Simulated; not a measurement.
# OsK2Pt6H4, r2SCAN: a self-consistent calculation at fixed positions

Program: an electronic-structure code (development build), plane waves with its own PAW datasets. The cell is a known structure type with other elements put in, at an estimated volume. It was generated, and needn't be a real material.

## Input

Lengths are in Å, energies in eV and positions fractional. Keys for the starting density, mixing and convergence are left out.

```yaml
crystal:
  lattice:
    - [0.0, 6.132844, 0.0]
    - [6.132844, 0.0, 0.0]
    - [3.066422, 3.066422, -5.169811]
  atoms:
    - { symbol: Os, position: [0.5, 0.5, 0.0] }
    - { symbol: K, position: [0.25, 0.75, 0.5] }
    - { symbol: K, position: [0.75, 0.25, 0.5] }
    - { symbol: Pt, position: [0.3147, 0.3147, 0.3706] }
    - { symbol: Pt, position: [0.6853, 0.6853, 0.6294] }
    - { symbol: Pt, position: [0.752, 0.752, 0.0] }
    - { symbol: Pt, position: [0.752, 0.248, 0.0] }
    - { symbol: Pt, position: [0.248, 0.248, 0.0] }
    - { symbol: Pt, position: [0.248, 0.752, 0.0] }
    - { symbol: H, position: [0.874797, 0.874797, 0.0] }
    - { symbol: H, position: [0.874797, 0.125203, 0.0] }
    - { symbol: H, position: [0.125203, 0.125203, 0.0] }
    - { symbol: H, position: [0.125203, 0.874797, 0.0] }
kpoints:
  mp_grid: { grid: [4, 4, 4], shift: [0.0, 0.0, 0.5] }
magnetization:
  spin_polarized: false
scf:
  occupations: { method: fermi_dirac }
  lower_state_search: "off"
hamiltonian:
  pseudopotentials: { kind: paw }
  xc: r2scan
basis:
  ecutwfc: 500
```

## Result

- Free energy: -89720.5148 eV per cell, -6901.5781 eV per atom (its zero depends on the PAW datasets)
- Energy extrapolated to zero smearing: -89720.4036 eV per cell
- Valence electrons: 146
- k-points at the start of the run: 11
- Spin: not polarised

Electrons near each atom are the smooth valence density's integral over a sphere (radii in Å: Os 1.40, K 1.40, Pt 1.40, H 0.66). The spheres may overlap, only waves up to 11 Å⁻¹ are summed, and the values aren't ionic charges.

| Atom | Electrons |
|---|---|
| Os 1 | 18.78 |
| K 2 | 7.94 |
| K 3 | 7.94 |
| Pt 4 | 18.00 |
| Pt 5 | 18.00 |
| Pt 6 | 17.93 |
| Pt 7 | 17.93 |
| Pt 8 | 17.93 |
| Pt 9 | 17.93 |
| H 10 | 1.83 |
| H 11 | 1.83 |
| H 12 | 1.83 |
| H 13 | 1.83 |

Long-wave Fourier components of the smooth valence density, as its integral over the cell times exp(-iG·r), in electrons:

| h k l | d, Å | Re | Im |
|---|---|---|---|
| 0 1 0 | 5.275 | -21.8 | 0.00 |
| 0 1 1 | 5.275 | -21.8 | 0.00 |
| 1 0 0 | 5.275 | -21.8 | 0.00 |
| 1 0 1 | 5.275 | -21.8 | 0.00 |
| 0 0 1 | 5.170 | 41.7 | 0.00 |
| 1 1 1 | 4.337 | 28.3 | 0.00 |
| 1 -1 0 | 4.337 | 28.3 | 0.00 |
| 1 1 0 | 3.322 | 6.10 | 0.00 |
| 1 1 2 | 3.322 | 6.10 | 0.00 |
| 1 -1 1 | 3.322 | 6.10 | 0.00 |
| 1 -1 -1 | 3.322 | 6.10 | 0.00 |
| 0 2 1 | 3.066 | -3.01 | 0.00 |
| 2 0 1 | 3.066 | -3.01 | 0.00 |
| 0 1 2 | 3.005 | 14.0 | 0.00 |

This state isn't known to be the ground state.
